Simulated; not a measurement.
# In4Sr2As4, r2SCAN: a self-consistent calculation at fixed positions

Program: an electronic-structure code (development build), plane waves with its own PAW datasets. The cell is strained, with displaced atoms. It was generated, and needn't be a real material.

## Input

Lengths are in Å, energies in eV and positions fractional. Keys for the starting density, mixing and convergence are left out.

```yaml
crystal:
  lattice:
    - [2.153094, 3.706165, 0.00662]
    - [-2.171143, 3.716586, 0.026091]
    - [-0.083514, 0.081006, 18.534638]
  atoms:
    - { symbol: In, position: [0.444251, 0.268326, 0.190052] }
    - { symbol: In, position: [0.68847, 0.709671, 0.683254] }
    - { symbol: In, position: [0.254881, 0.464086, 0.322822] }
    - { symbol: In, position: [0.603441, 0.651536, 0.839565] }
    - { symbol: Sr, position: [0.03426, 0.94867, 0.982768] }
    - { symbol: Sr, position: [0.044091, 0.012028, 0.485491] }
    - { symbol: As, position: [0.264059, 0.332043, 0.599157] }
    - { symbol: As, position: [0.636613, 0.679454, 0.099353] }
    - { symbol: As, position: [0.357225, 0.31998, 0.854583] }
    - { symbol: As, position: [0.664784, 0.71606, 0.412371] }
kpoints:
  mp_grid: { grid: [5, 5, 1], shift: [0.0, 0.5, 0.5] }
magnetization:
  spin_polarized: false
scf:
  occupations: { method: fermi_dirac }
  lower_state_search: "off"
hamiltonian:
  pseudopotentials: { kind: paw }
  xc: r2scan
basis:
  ecutwfc: 500
```

## Result

- Free energy: -49018.8078 eV per cell, -4901.8808 eV per atom (its zero depends on the PAW datasets)
- Energy extrapolated to zero smearing: -49018.7672 eV per cell
- Valence electrons: 132
- k-points at the start of the run: 13
- Spin: not polarised

Electrons near each atom are the smooth valence density's integral over a sphere (radii in Å: In 1.40, Sr 1.40, As 1.40). The spheres may overlap, only waves up to 11 Å⁻¹ are summed, and the values aren't ionic charges.

| Atom | Electrons |
|---|---|
| In 1 | 11.35 |
| In 2 | 11.33 |
| In 3 | 11.38 |
| In 4 | 11.80 |
| Sr 5 | 7.99 |
| Sr 6 | 8.16 |
| As 7 | 14.01 |
| As 8 | 13.97 |
| As 9 | 14.44 |
| As 10 | 14.15 |

Long-wave Fourier components of the smooth valence density, as the integral over the cell of the density times exp(-iG·r), in electrons:

| h k l | d, Å | Re | Im |
|---|---|---|---|
| 0 0 1 | 18.534 | -2.98 | 3.29 |
| 0 0 2 | 9.267 | 0.02 | 6.09 |
| 0 0 3 | 6.178 | -11.2 | -3.12 |
| 0 0 4 | 4.633 | -35.2 | -3.40 |
| 0 1 0 | 3.744 | -23.9 | 7.67 |
| 1 0 0 | 3.728 | -29.5 | -3.04 |
| 1 1 0 | 3.711 | -27.7 | 0.21 |
| 0 0 5 | 3.707 | 5.50 | -19.3 |
| 0 1 1 | 3.679 | 2.75 | 0.22 |
| 0 1 -1 | 3.661 | -0.95 | 1.55 |
| 1 0 -1 | 3.658 | -11.0 | 4.77 |
| 1 0 1 | 3.653 | -8.67 | 5.24 |
| 1 1 1 | 3.645 | 16.5 | -6.97 |
| 1 1 -1 | 3.633 | 5.22 | 4.05 |

This state isn't known to be the ground state.
